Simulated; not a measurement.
# IrSe, r2SCAN: a self-consistent calculation at fixed positions

Program: an electronic-structure code (development build), plane waves with its own PAW datasets. The cell is a known structure type with other elements put in, at an estimated volume. It was generated, and needn't be a real material.

## Input

Lengths are in Å, energies in eV and positions fractional. Keys for the starting density, mixing and convergence are left out.

```yaml
crystal:
  lattice:
    - [0.0, 2.555063, 2.555063]
    - [2.555063, 0.0, 2.555063]
    - [2.555063, 2.555063, 0.0]
  atoms:
    - { symbol: Ir, position: [0.0, 0.0, 0.0] }
    - { symbol: Se, position: [0.5, 0.5, 0.5] }
kpoints:
  mp_grid: { grid: [6, 6, 6], shift: [0.0, 0.0, 0.0] }
magnetization:
  spin_polarized: false
scf:
  occupations: { method: fermi_dirac }
  lower_state_search: "off"
hamiltonian:
  pseudopotentials: { kind: paw }
  xc: r2scan
basis:
  ecutwfc: 500
```

## Result

- Free energy: -17426.0220 eV per cell, -8713.0110 eV per atom (its zero depends on the PAW datasets)
- Energy extrapolated to zero smearing: -17426.0063 eV per cell
- Valence electrons: 33
- k-points at the start of the run: 16
- Spin: not polarised

Electrons near each atom are the smooth valence density's integral over a sphere (radii in Å: Ir 1.40, Se 1.40). The spheres may overlap, only waves up to 11 Å⁻¹ are summed, and the values aren't ionic charges.

| Atom | Electrons |
|---|---|
| Ir 1 | 16.14 |
| Se 2 | 15.38 |

Long-wave Fourier components of the smooth valence density, as its integral over the cell times exp(-iG·r), in electrons:

| h k l | d, Å | Re | Im |
|---|---|---|---|
| 0 0 1 | 2.950 | -0.86 | 0.00 |
| 0 1 0 | 2.950 | -0.86 | 0.00 |
| 1 0 0 | 2.950 | -0.86 | 0.00 |
| 1 1 1 | 2.950 | -0.86 | 0.00 |
| 0 1 1 | 2.555 | 18.0 | 0.00 |
| 1 0 1 | 2.555 | 18.0 | 0.00 |
| 1 1 0 | 2.555 | 18.0 | 0.00 |
| 0 1 -1 | 1.807 | 11.7 | 0.00 |
| 1 0 -1 | 1.807 | 11.7 | 0.00 |
| 1 1 2 | 1.807 | 11.7 | 0.00 |
| 1 2 1 | 1.807 | 11.7 | 0.00 |
| 1 -1 0 | 1.807 | 11.7 | 0.00 |
| 2 1 1 | 1.807 | 11.7 | 0.00 |
| 0 1 2 | 1.541 | -2.69 | 0.00 |

This state isn't known to be the ground state.
